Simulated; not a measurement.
# Ca2Ti2N4, PBE: a self-consistent calculation at fixed positions

Program: an electronic-structure code (development build), plane waves with its own PAW datasets. The cell is strained, with displaced atoms. It was generated, and needn't be a real material.

## Input

Lengths are in Å, energies in eV and positions fractional. Keys for the starting density, mixing and convergence are left out.

```yaml
crystal:
  lattice:
    - [3.993719, -0.001861, 0.006368]
    - [-0.001708, 3.847037, 0.011518]
    - [0.012203, 0.024043, 7.461075]
  atoms:
    - { symbol: Ca, position: [0.134749, 0.001839, 0.869385] }
    - { symbol: Ca, position: [0.60135, 0.4791, 0.16115] }
    - { symbol: Ti, position: [0.124221, 0.002511, 0.427547] }
    - { symbol: Ti, position: [0.56561, 0.516247, 0.55386] }
    - { symbol: "N", position: [0.614822, 0.977487, 0.478025] }
    - { symbol: "N", position: [0.125867, 0.479885, 0.503051] }
    - { symbol: "N", position: [0.08641, 0.003139, 0.154216] }
    - { symbol: "N", position: [0.63964, 0.5072, 0.81791] }
kpoints:
  mp_grid: { grid: [5, 5, 3], shift: [0.0, 0.0, 0.0] }
magnetization:
  spin_polarized: false
scf:
  occupations: { method: fermi_dirac }
  lower_state_search: "off"
hamiltonian:
  pseudopotentials: { kind: paw }
  xc: pbe
basis:
  ecutwfc: 420
```

## Result

- Free energy: -10178.0939 eV per cell, -1272.2617 eV per atom (its zero depends on the PAW datasets)
- Energy extrapolated to zero smearing: -10178.0903 eV per cell
- Valence electrons: 64
- k-points at the start of the run: 38
- Spin: not polarised

Electrons near each atom are the smooth valence density's integral over a sphere (radii in Å: Ca 1.40, Ti 1.40, N 1.02). The spheres may overlap, only waves up to 11 Å⁻¹ are summed, and the values aren't ionic charges.

| Atom | Electrons |
|---|---|
| Ca 1 | 8.58 |
| Ca 2 | 8.44 |
| Ti 3 | 11.77 |
| Ti 4 | 12.12 |
| N 5 | 5.02 |
| N 6 | 5.07 |
| N 7 | 4.74 |
| N 8 | 4.66 |

Long-wave Fourier components of the smooth valence density, as its integral over the cell times exp(-iG·r), in electrons:

| h k l | d, Å | Re | Im |
|---|---|---|---|
| 0 0 1 | 7.461 | -13.9 | -2.30 |
| 1 0 0 | 3.994 | -2.09 | -2.88 |
| 0 1 0 | 3.847 | 0.10 | -0.05 |
| 0 0 2 | 3.731 | 12.0 | 2.26 |
| 1 0 1 | 3.526 | 2.11 | -1.14 |
| 1 0 -1 | 3.516 | 4.11 | 3.43 |
| 0 1 1 | 3.428 | 0.89 | -4.89 |
| 0 1 -1 | 3.411 | 3.09 | 2.55 |
| 1 -1 0 | 2.772 | 19.6 | -13.2 |
| 1 1 0 | 2.769 | 18.1 | -15.2 |
| 1 0 2 | 2.731 | 8.02 | 6.79 |
| 1 0 -2 | 2.722 | -8.09 | -13.1 |
| 0 1 2 | 2.686 | 1.21 | 15.5 |
| 0 1 -2 | 2.670 | 1.90 | -13.9 |

This state isn't known to be the ground state.
